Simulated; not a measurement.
# Ni2O4Ag4, a composed functional: a self-consistent calculation at fixed positions

Program: an electronic-structure code (development build), plane waves with its own PAW datasets. The cell matches entry 1509682 of the Crystallography Open Database, at 1.013 times its volume per atom.

## Input

Lengths are in Å, energies in eV and positions fractional. Keys for the starting density, mixing and convergence are left out.

```yaml
crystal:
  lattice:
    - [5.07010766, 0.0, 0.0]
    - [4.22509641, -1.46360094, -8.06444166]
    - [4.22509641, 1.46360094, -8.06444166]
  atoms:
    - { symbol: Ni, position: [0.0, 0.0, 0.0], spin: 2.0 }
    - { symbol: Ni, position: [0.5, 0.5, 0.5], spin: 2.0 }
    - { symbol: O, position: [0.45275, 0.93665, 0.93665] }
    - { symbol: O, position: [0.95275, 0.43665, 0.43665] }
    - { symbol: O, position: [0.04725, 0.56335, 0.56335] }
    - { symbol: O, position: [0.54725, 0.06335, 0.06335] }
    - { symbol: Ag, position: [0.470535, 0.320565, 0.320565] }
    - { symbol: Ag, position: [0.970535, 0.820565, 0.820565] }
    - { symbol: Ag, position: [0.029465, 0.179435, 0.179435] }
    - { symbol: Ag, position: [0.529465, 0.679435, 0.679435] }
kpoints:
  mp_grid: { grid: [4, 6, 6], shift: [0.5, 0.5, 0.5] }
magnetization:
  spin_polarized: true
scf:
  occupations: { method: gaussian, width: 0.0582 }
hamiltonian:
  pseudopotentials: { kind: paw }
  xc:
    exchange: { pbe: { weight: 1.0, kappa: 0.872, mu: 0.1647 } }
    correlation: { pbe: 1.0 }
basis:
  ecutwfc: 420
```

## Result

- Free energy: -44074.3164 eV per cell, -4407.4316 eV per atom (its zero depends on the PAW datasets)
- Energy extrapolated to zero smearing: -44074.3132 eV per cell
- Valence electrons: 136
- k-points at the start of the run: 42
- Spin: collinear
- Total spin moment of the cell: about -1.8 μB

Electrons near each atom are the smooth valence density's integral over a sphere (radii in Å: Ni 1.38, O 0.95, Ag 1.40). The spheres may overlap, only waves up to 11 Å⁻¹ are summed, and the values aren't ionic charges. The spin moments are the program's own, from other spheres that don't overlap.

| Atom | Electrons | Spin moment, μB |
|---|---|---|
| Ni 1 | 18.30 | -0.69 |
| Ni 2 | 18.30 | -0.69 |
| O 3 | 5.58 | -0.06 |
| O 4 | 5.58 | -0.06 |
| O 5 | 5.58 | -0.06 |
| O 6 | 5.58 | -0.06 |
| Ag 7 | 18.02 | -0.01 |
| Ag 8 | 18.02 | -0.01 |
| Ag 9 | 18.02 | -0.01 |
| Ag 10 | 18.02 | -0.01 |

Long-wave Fourier components of the smooth valence density, as the integral over the cell of the density times exp(-iG·r), in electrons:

| h k l | d, Å | Re | Im |
|---|---|---|---|
| 0 1 1 | 8.064 | 5.34 | 0.00 |
| 0 2 2 | 4.032 | 17.9 | 0.00 |
| 0 3 3 | 2.688 | 54.4 | 0.00 |
| 2 2 2 | 2.521 | 23.0 | 0.00 |
| 1 0 1 | 2.521 | 23.9 | 0.00 |
| 1 1 0 | 2.521 | 23.9 | 0.00 |
| 2 1 1 | 2.481 | -10.3 | 0.00 |
| 1 1 2 | 2.481 | -16.0 | 0.00 |
| 1 2 1 | 2.481 | -16.0 | 0.00 |
| 2 3 3 | 2.338 | 35.9 | 0.00 |
| 1 0 -1 | 2.338 | 32.9 | 0.00 |
| 1 -1 0 | 2.338 | 32.9 | 0.00 |
| 2 0 0 | 2.245 | 70.2 | 0.00 |
| 1 2 3 | 2.245 | 66.6 | 0.00 |

This state isn't known to be the ground state.
